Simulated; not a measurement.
# CrB, PBE +U with spin-orbit coupling: a self-consistent calculation at fixed positions

Program: an electronic-structure code (development build), plane waves with its own PAW datasets. The cell is a known structure type with other elements put in, at an estimated volume. It was generated, and needn't be a real material.

## Input

Lengths are in Å, energies in eV and positions fractional. Keys for the starting density, mixing and convergence are left out.

```yaml
crystal:
  lattice:
    - [0.0, 1.992629, 1.992629]
    - [1.992629, 0.0, 1.992629]
    - [1.992629, 1.992629, 0.0]
  atoms:
    - { symbol: Cr, position: [0.25, 0.25, 0.25], spin: 3, spin_axis: [0.0, 0.70711, 0.70711] }
    - { symbol: B, position: [0.0, 0.0, 0.0] }
kpoints:
  mp_grid: { grid: [8, 8, 8], shift: [0.0, 0.0, 0.0] }
magnetization:
  noncollinear: true
  spin_orbit: true
scf:
  occupations: { method: fermi_dirac }
hamiltonian:
  pseudopotentials: { kind: paw_fr }
  xc: pbe
  hubbard:
    projectors: all-electron-ortho-atomic
    sites: [{ species: Cr, l: d, u: 3.61, j: 0.46 }]
basis:
  ecutwfc: 420
```

## Result

- Free energy: -3525.7928 eV per cell, -1762.8964 eV per atom (its zero depends on the PAW datasets)
- Energy extrapolated to zero smearing: -3525.7759 eV per cell
- Valence electrons: 17
- k-points at the start of the run: 164
- Spin: spinor wavefunctions
- Total spin moment of the cell: about (0.0, 0.7, 0.7) μB

Electrons near each atom are the smooth valence density's integral over a sphere (radii in Å: Cr 1.40, B 1.15). The spheres may overlap, only waves up to 11 Å⁻¹ are summed, and the values aren't ionic charges. The spin moments are the program's own, under a smooth weight round each atom that overlaps its neighbours', so an atom can show some of a neighbour's spin and they needn't add up to the total.

| Atom | Electrons | Spin moment (x, y, z), μB |
|---|---|---|
| Cr 1 | 15.40 | 0.00, 0.58, 0.58 |
| B 2 | 4.65 | 0.00, 0.26, 0.26 |

Eigenvalues of the Hubbard occupation matrices (spin and orbital together):

- Cr 1 3d: 0.19 0.19 0.61 0.61 0.62 0.62 0.62 0.66 0.66 0.66

Long-wave Fourier components of the smooth valence density, as its integral over the cell times exp(-iG·r), in electrons:

| h k l | d, Å | Re | Im |
|---|---|---|---|
| 0 0 1 | 2.301 | 0.94 | -7.66 |
| 0 1 0 | 2.301 | 0.94 | -7.66 |
| 1 0 0 | 2.301 | 0.94 | -7.66 |
| 1 1 1 | 2.301 | 0.94 | 7.66 |
| 0 1 1 | 1.993 | -5.99 | 0.00 |
| 1 0 1 | 1.993 | -5.99 | 0.00 |
| 1 1 0 | 1.993 | -5.99 | 0.00 |
| 0 1 -1 | 1.409 | 4.09 | 0.00 |
| 1 0 -1 | 1.409 | 4.09 | 0.00 |
| 1 1 2 | 1.409 | 4.09 | 0.00 |
| 1 2 1 | 1.409 | 4.09 | 0.00 |
| 1 -1 0 | 1.409 | 4.09 | 0.00 |
| 2 1 1 | 1.409 | 4.09 | 0.00 |
| 0 1 2 | 1.202 | -0.08 | 2.80 |

This state isn't known to be the ground state.
